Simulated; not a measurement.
# PdO, revPBE +U with spin-orbit coupling: a self-consistent calculation at fixed positions

Program: an electronic-structure code (development build), plane waves with its own PAW datasets. The cell matches entry 1011329 of the Crystallography Open Database, at 1.007 times its volume per atom.

## Input

Lengths are in Å, energies in eV and positions fractional. Keys for the starting density, mixing and convergence are left out.

```yaml
crystal:
  lattice:
    - [3.006832, 0.0, 0.0]
    - [0.0, 3.006832, 0.0]
    - [0.0, 0.0, 5.211843]
  atoms:
    - { symbol: Pd, position: [0.0, 0.0, 0.0], spin: 1, spin_axis: [0.0, 0.0, 1.0] }
    - { symbol: O, position: [0.5, 0.5, 0.5] }
kpoints:
  mp_grid: { grid: [6, 6, 4], shift: [0.5, 0.5, 0.0] }
magnetization:
  noncollinear: true
  spin_orbit: true
scf:
  occupations: { method: fermi_dirac }
hamiltonian:
  pseudopotentials: { kind: paw_fr }
  xc: revpbe
  hubbard:
    projectors: all-electron-ortho-atomic
    sites: [{ species: Pd, l: d, u_eff: 2.48 }]
basis:
  ecutwfc: 420
```

## Result

- Free energy: -7542.4705 eV per cell, -3771.2353 eV per atom (its zero depends on the PAW datasets)
- Energy extrapolated to zero smearing: -7542.4364 eV per cell
- Valence electrons: 24
- k-points at the start of the run: 18
- Spin: spinor wavefunctions
- Total spin moment of the cell: about (0.0, 0.0, 1.8) μB

Electrons near each atom are the smooth valence density's integral over a sphere (radii in Å: Pd 1.40, O 0.95). The spheres may overlap, only waves up to 11 Å⁻¹ are summed, and the values aren't ionic charges. The spin moments are the program's own, under a smooth weight round each atom that overlaps its neighbours', so an atom can show some of a neighbour's spin and they needn't add up to the total.

| Atom | Electrons | Spin moment (x, y, z), μB |
|---|---|---|
| Pd 1 | 16.76 | 0.00, 0.00, 0.33 |
| O 2 | 5.11 | 0.00, 0.00, 1.39 |

Eigenvalues of the Hubbard occupation matrices (spin and orbital together):

- Pd 1 4d: 0.38 0.97 0.98 0.98 0.99 0.99 0.99 0.99 1.00 1.00

Long-wave Fourier components of the smooth valence density, as the integral over the cell of the density times exp(-iG·r), in electrons:

| h k l | d, Å | Re | Im |
|---|---|---|---|
| 0 0 1 | 5.212 | 9.87 | 0.00 |
| 0 1 0 | 3.007 | 7.32 | 0.00 |
| 1 0 0 | 3.007 | 7.32 | 0.00 |
| 0 0 2 | 2.606 | 14.2 | 0.00 |
| 0 1 1 | 2.604 | 14.1 | 0.00 |
| 0 1 -1 | 2.604 | 14.1 | 0.00 |
| 1 0 1 | 2.604 | 14.1 | 0.00 |
| 1 0 -1 | 2.604 | 14.1 | 0.00 |
| 1 1 0 | 2.126 | 11.3 | 0.00 |
| 1 -1 0 | 2.126 | 11.3 | 0.00 |
| 0 1 2 | 1.969 | 4.63 | 0.00 |
| 0 1 -2 | 1.969 | 4.63 | 0.00 |
| 1 0 2 | 1.969 | 4.63 | 0.00 |
| 1 0 -2 | 1.969 | 4.63 | 0.00 |

A later search on this cell and these settings reached a state 2.4 meV per atom lower, so the state above isn't the ground state.
